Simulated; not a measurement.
# Ca2Mo2O8, r2SCAN with spin-orbit coupling: a self-consistent calculation at fixed positions

Program: an electronic-structure code (development build), plane waves with its own PAW datasets. The cell is strained, with displaced atoms. It was generated, and needn't be a real material.

## Input

Lengths are in Å, energies in eV and positions fractional. Keys for the starting density, mixing and convergence are left out.

```yaml
crystal:
  lattice:
    - [-2.60104966, 5.60295805, 2.67088517]
    - [2.50423234, -5.56041131, 2.57104117]
    - [2.60515644, 5.56233124, -2.58111711]
  atoms:
    - { symbol: Ca, position: [0.59884353, 0.24984707, 0.86068038] }
    - { symbol: Ca, position: [0.40651486, 0.78350603, 0.12211763] }
    - { symbol: Mo, position: [0.13425981, 0.27244228, 0.36896408] }
    - { symbol: Mo, position: [0.87510113, 0.77173822, 0.65384021] }
    - { symbol: O, position: [0.16708536, 0.09598924, 0.85302505] }
    - { symbol: O, position: [0.74570529, 0.38442773, 0.56675761] }
    - { symbol: O, position: [0.8292314, 0.87811851, 0.11936411] }
    - { symbol: O, position: [0.23293853, 0.59856596, 0.41827403] }
    - { symbol: O, position: [0.03632069, 0.31725888, 0.71553331] }
    - { symbol: O, position: [0.38329817, 0.16815547, 0.20746822] }
    - { symbol: O, position: [0.9443889, 0.68782334, 0.30802248] }
    - { symbol: O, position: [0.57230781, 0.78248668, 0.76618237] }
kpoints:
  mp_grid: { grid: [4, 5, 4], shift: [0.0, 0.0, 0.5] }
magnetization:
  noncollinear: true
  spin_orbit: true
scf:
  occupations: { method: gaussian, width: 0.0289 }
hamiltonian:
  pseudopotentials: { kind: paw_fr }
  xc: r2scan
basis:
  ecutwfc: 500
```

## Result

- Free energy: -18121.7132 eV per cell, -1510.1428 eV per atom (its zero depends on the PAW datasets)
- Energy extrapolated to zero smearing: -18121.7132 eV per cell
- Valence electrons: 96
- k-points at the start of the run: 40
- Spin: spinor wavefunctions, with every site's spin moment under 0.01 μB

Electrons near each atom are the smooth valence density's integral over a sphere (radii in Å: Ca 1.40, Mo 1.40, O 0.95). The spheres may overlap, only waves up to 11 Å⁻¹ are summed, and the values aren't ionic charges.

| Atom | Electrons |
|---|---|
| Ca 1 | 8.49 |
| Ca 2 | 8.56 |
| Mo 3 | 14.72 |
| Mo 4 | 14.89 |
| O 5 | 6.13 |
| O 6 | 5.91 |
| O 7 | 5.89 |
| O 8 | 6.12 |
| O 9 | 5.65 |
| O 10 | 5.72 |
| O 11 | 5.67 |
| O 12 | 5.74 |

Long-wave Fourier components of the smooth valence density, as its integral over the cell times exp(-iG·r), in electrons:

| h k l | d, Å | Re | Im |
|---|---|---|---|
| 1 -1 1 | 5.582 | 3.09 | 0.40 |
| 1 0 0 | 4.774 | 9.23 | -0.63 |
| 0 1 -1 | 4.715 | 13.9 | 0.94 |
| 0 0 1 | 4.647 | -6.25 | 2.04 |
| 1 -1 0 | 4.643 | 9.36 | -0.22 |
| 0 1 0 | 3.621 | 0.76 | 0.69 |
| 2 -1 0 | 3.097 | 29.1 | 1.83 |
| 0 1 -2 | 3.067 | -24.4 | 3.97 |
| 2 -1 1 | 3.058 | -4.70 | 0.83 |
| 1 0 1 | 3.055 | -28.1 | 0.01 |
| 1 -2 1 | 3.022 | 28.0 | 5.17 |
| 1 -2 2 | 3.011 | -2.73 | 1.44 |
| 1 -1 2 | 3.009 | -9.37 | 0.20 |
| 2 -2 1 | 3.006 | 7.18 | -1.16 |

This state isn't known to be the ground state.
